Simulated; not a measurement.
# Zn4F8, PBE: a self-consistent calculation at fixed positions

Program: an electronic-structure code (development build), plane waves with its own PAW datasets. The cell is a slab in vacuum. It was generated, and needn't be a real material.

## Input

Lengths are in Å, energies in eV and positions fractional. Keys for the starting density, mixing and convergence are left out.

```yaml
crystal:
  lattice:
    - [5.705804, 0.0, 0.0]
    - [-1.739016, 5.429702, 0.0]
    - [0.0, 0.0, 20.68160372]
  atoms:
    - { symbol: Zn, position: [0.932774, 0.074262, 0.4200076] }
    - { symbol: Zn, position: [0.70748, 0.316189, 0.53160282] }
    - { symbol: Zn, position: [0.317392, 0.689321, 0.47708998] }
    - { symbol: Zn, position: [0.093127, 0.932291, 0.58900673] }
    - { symbol: F, position: [0.233872, 0.369427, 0.42104581] }
    - { symbol: F, position: [0.990224, 0.602933, 0.5338515] }
    - { symbol: F, position: [0.709366, 0.297841, 0.43169008] }
    - { symbol: F, position: [0.482651, 0.533401, 0.54330827] }
    - { symbol: F, position: [0.624682, 0.775225, 0.42151798] }
    - { symbol: F, position: [0.408598, 0.013241, 0.53179263] }
    - { symbol: F, position: [0.15575, 0.856446, 0.41099327] }
    - { symbol: F, position: [0.928102, 0.091018, 0.52182723] }
kpoints:
  mp_grid: { grid: [4, 4, 1], shift: [0.5, 0.5, 0.0] }
magnetization:
  spin_polarized: false
scf:
  occupations: { method: methfessel_paxton, width: 0.0608 }
  lower_state_search: "off"
hamiltonian:
  pseudopotentials: { kind: paw }
  xc: pbe
efield:
  axis: 3
  dipole_correction: true
  amplitude: 0.16
basis:
  ecutwfc: 420
```

## Result

- Free energy: -19742.5474 eV per cell, -1645.2123 eV per atom (its zero depends on the PAW datasets)
- Energy extrapolated to zero smearing: -19742.5467 eV per cell
- Valence electrons: 104
- k-points at the start of the run: 8
- Spin: not polarised

Electrons near each atom are the smooth valence density's integral over a sphere (radii in Å: Zn 1.40, F 0.96). The spheres may overlap, only waves up to 11 Å⁻¹ are summed, and the values aren't ionic charges.

| Atom | Electrons |
|---|---|
| Zn 1 | 11.25 |
| Zn 2 | 11.47 |
| Zn 3 | 11.39 |
| Zn 4 | 10.94 |
| F 5 | 6.64 |
| F 6 | 6.71 |
| F 7 | 6.63 |
| F 8 | 6.69 |
| F 9 | 6.65 |
| F 10 | 6.69 |
| F 11 | 6.65 |
| F 12 | 6.69 |

Long-wave Fourier components of the smooth valence density, as its integral over the cell times exp(-iG·r), in electrons:

| h k l | d, Å | Re | Im |
|---|---|---|---|
| 0 0 1 | 20.682 | -95.7 | -6.56 |
| 0 0 2 | 10.341 | 73.0 | 10.5 |
| 0 0 3 | 6.894 | -42.6 | -9.81 |
| 1 0 0 | 5.434 | 9.18 | -3.01 |
| 0 1 0 | 5.430 | 9.40 | 1.64 |
| 1 0 1 | 5.255 | -6.08 | 2.28 |
| 1 0 -1 | 5.255 | -7.99 | 2.07 |
| 0 1 1 | 5.252 | -8.04 | -1.30 |
| 0 1 -1 | 5.252 | -6.19 | -0.92 |
| 0 0 4 | 5.170 | 12.3 | 4.25 |
| 1 0 2 | 4.810 | 0.21 | -0.09 |
| 1 0 -2 | 4.810 | 2.64 | -0.04 |
| 0 1 2 | 4.807 | 2.37 | 0.37 |
| 0 1 -2 | 4.807 | -0.07 | -0.77 |

This state isn't known to be the ground state.
